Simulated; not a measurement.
# Bi4Ba7PbSb8, PBE: a self-consistent calculation at fixed positions

Program: an electronic-structure code (development build), plane waves with its own PAW datasets. The cell is a crystal's, with a point defect. It was generated, and needn't be a real material.

## Input

Lengths are in Å, energies in eV and positions fractional. Keys for the starting density, mixing and convergence are left out.

```yaml
crystal:
  lattice:
    - [-2.399061, 11.201341, 4.919969]
    - [7.32719, -3.77506, 5.079204]
    - [2.53886, 3.862393, -5.151772]
  atoms:
    - { symbol: Bi, position: [0.993881, 0.996129, 0.975836] }
    - { symbol: Bi, position: [0.027948, 0.484667, 0.494077] }
    - { symbol: Bi, position: [0.477395, 0.484477, 0.988776] }
    - { symbol: Bi, position: [0.473146, 0.973594, 0.499279] }
    - { symbol: Ba, position: [0.388142, 0.597646, 0.523835] }
    - { symbol: Ba, position: [0.394924, 0.1331, 0.014571] }
    - { symbol: Ba, position: [0.889534, 0.159932, 0.452824] }
    - { symbol: Ba, position: [0.867331, 0.625583, 0.006884] }
    - { symbol: Ba, position: [0.148378, 0.364038, 0.946057] }
    - { symbol: Ba, position: [0.142011, 0.909962, 0.525445] }
    - { symbol: Ba, position: [0.631046, 0.886838, 0.967526] }
    - { symbol: Pb, position: [0.638854, 0.39239, 0.508664] }
    - { symbol: Sb, position: [0.337967, 0.732356, 0.097151] }
    - { symbol: Sb, position: [0.351219, 0.278738, 0.627583] }
    - { symbol: Sb, position: [0.837551, 0.233859, 0.095483] }
    - { symbol: Sb, position: [0.85065, 0.756789, 0.561172] }
    - { symbol: Sb, position: [0.14773, 0.303502, 0.471856] }
    - { symbol: Sb, position: [0.153357, 0.727586, 0.86162] }
    - { symbol: Sb, position: [0.645585, 0.75006, 0.393346] }
    - { symbol: Sb, position: [0.669081, 0.303214, 0.9285] }
kpoints:
  mp_grid: { grid: [2, 2, 3], shift: [0.0, 0.5, 0.5] }
magnetization:
  spin_polarized: false
scf:
  occupations: { method: fermi_dirac, width: 0.0275 }
  lower_state_search: "off"
hamiltonian:
  pseudopotentials: { kind: paw }
  xc: pbe
basis:
  ecutwfc: 420
```

## Result

- Free energy: -155025.2593 eV per cell, -7751.2630 eV per atom (its zero depends on the PAW datasets)
- Energy extrapolated to zero smearing: -155025.2475 eV per cell
- Valence electrons: 264
- k-points at the start of the run: 6
- Spin: not polarised

Electrons near each atom are the smooth valence density's integral over a sphere (radii in Å: Bi 1.40, Ba 1.40, Pb 1.40, Sb 1.40). The spheres may overlap, only waves up to 11 Å⁻¹ are summed, and the values aren't ionic charges.

| Atom | Electrons |
|---|---|
| Bi 1 | 12.85 |
| Bi 2 | 13.01 |
| Bi 3 | 12.87 |
| Bi 4 | 12.79 |
| Ba 5 | 7.41 |
| Ba 6 | 7.37 |
| Ba 7 | 7.49 |
| Ba 8 | 7.37 |
| Ba 9 | 7.42 |
| Ba 10 | 7.37 |
| Ba 11 | 7.34 |
| Pb 12 | 11.82 |
| Sb 13 | 13.06 |
| Sb 14 | 13.17 |
| Sb 15 | 13.14 |
| Sb 16 | 13.04 |
| Sb 17 | 13.35 |
| Sb 18 | 13.09 |
| Sb 19 | 13.08 |
| Sb 20 | 13.09 |

Long-wave Fourier components of the smooth valence density, as its integral over the cell times exp(-iG·r), in electrons:

| h k l | d, Å | Re | Im |
|---|---|---|---|
| 1 0 0 | 11.923 | -3.45 | -2.15 |
| 0 1 0 | 8.822 | -17.9 | -5.33 |
| 1 -1 0 | 8.185 | 3.17 | 6.30 |
| 0 0 1 | 6.526 | -7.33 | 10.9 |
| 1 1 0 | 6.345 | 8.04 | 2.40 |
| 0 1 -1 | 6.241 | 2.36 | 3.22 |
| 1 -1 1 | 6.135 | 12.9 | 4.23 |
| 2 0 0 | 5.961 | 7.96 | -0.10 |
| 1 0 1 | 5.838 | 11.9 | 6.66 |
| 2 -1 0 | 5.673 | 8.30 | 11.6 |
| 1 0 -1 | 5.617 | -16.4 | 0.50 |
| 1 1 -1 | 5.074 | 88.1 | 9.65 |
| 2 -1 1 | 4.907 | 1.93 | -9.46 |
| 0 1 1 | 4.613 | 9.18 | -5.15 |

This state isn't known to be the ground state.
